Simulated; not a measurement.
# F9Sc3, a composed functional: a self-consistent calculation at fixed positions

Program: an electronic-structure code (development build), plane waves with its own PAW datasets. The cell matches entry 7230297 of the Crystallography Open Database, at 1.020 times its volume per atom.

## Input

Lengths are in Å, energies in eV and positions fractional. Keys for the starting density, mixing and convergence are left out.

```yaml
crystal:
  lattice:
    - [3.933629, 6.813243, 0.0]
    - [-3.933629, 6.813243, 0.0]
    - [0.0, 0.0, 4.037612]
  atoms:
    - { symbol: F, position: [0.21274, 0.21276, 0.0] }
    - { symbol: F, position: [0.78724, 0.4255, 0.0] }
    - { symbol: F, position: [0.5745, 0.21274, 0.0] }
    - { symbol: F, position: [0.78726, 0.78724, 0.0] }
    - { symbol: F, position: [0.21276, 0.5745, 0.0] }
    - { symbol: F, position: [0.4255, 0.78726, 0.0] }
    - { symbol: F, position: [0.5, 0.5, 0.5] }
    - { symbol: F, position: [0.5, 0.0, 0.5] }
    - { symbol: F, position: [0.0, 0.5, 0.5] }
    - { symbol: Sc, position: [0.5, 0.5, 0.0] }
    - { symbol: Sc, position: [0.5, 0.0, 0.0] }
    - { symbol: Sc, position: [0.0, 0.5, 0.0] }
kpoints:
  mp_grid: { grid: [3, 3, 5], shift: [0.0, 0.0, 0.5] }
magnetization:
  spin_polarized: false
scf:
  occupations: { method: gaussian, width: 0.0485 }
  lower_state_search: "off"
hamiltonian:
  pseudopotentials: { kind: paw }
  xc: { exchange: r2scan, correlation: pbesol }
basis:
  ecutwfc: 500
```

## Result

- Free energy: -13758.9556 eV per cell, -1146.5796 eV per atom (its zero depends on the PAW datasets)
- Energy extrapolated to zero smearing: -13758.9556 eV per cell
- Valence electrons: 96
- k-points at the start of the run: 9
- Spin: not polarised

Electrons near each atom are the smooth valence density's integral over a sphere (radii in Å: F 0.96, Sc 1.40). The spheres may overlap, only waves up to 11 Å⁻¹ are summed, and the values aren't ionic charges.

| Atom | Electrons |
|---|---|
| F 1 | 6.79 |
| F 2 | 6.79 |
| F 3 | 6.79 |
| F 4 | 6.79 |
| F 5 | 6.79 |
| F 6 | 6.79 |
| F 7 | 6.80 |
| F 8 | 6.80 |
| F 9 | 6.80 |
| Sc 10 | 9.97 |
| Sc 11 | 9.97 |
| Sc 12 | 9.97 |

Long-wave Fourier components of the smooth valence density, as its integral over the cell times exp(-iG·r), in electrons:

| h k l | d, Å | Re | Im |
|---|---|---|---|
| 0 1 0 | 6.813 | -21.8 | 0.00 |
| 1 0 0 | 6.813 | -21.8 | 0.00 |
| 1 1 0 | 6.813 | -21.8 | 0.00 |
| 0 0 1 | 4.038 | 41.2 | 0.00 |
| 1 2 0 | 3.934 | -17.1 | 0.00 |
| 1 -1 0 | 3.934 | -17.1 | 0.00 |
| 2 1 0 | 3.934 | -17.1 | 0.00 |
| 0 1 1 | 3.474 | -6.02 | 0.00 |
| 0 1 -1 | 3.474 | -6.02 | 0.00 |
| 1 0 1 | 3.474 | -6.02 | 0.00 |
| 1 0 -1 | 3.474 | -6.02 | 0.00 |
| 1 1 1 | 3.474 | -6.02 | 0.00 |
| 1 1 -1 | 3.474 | -6.02 | 0.00 |
| 0 2 0 | 3.407 | 23.9 | 0.00 |

This state isn't known to be the ground state.
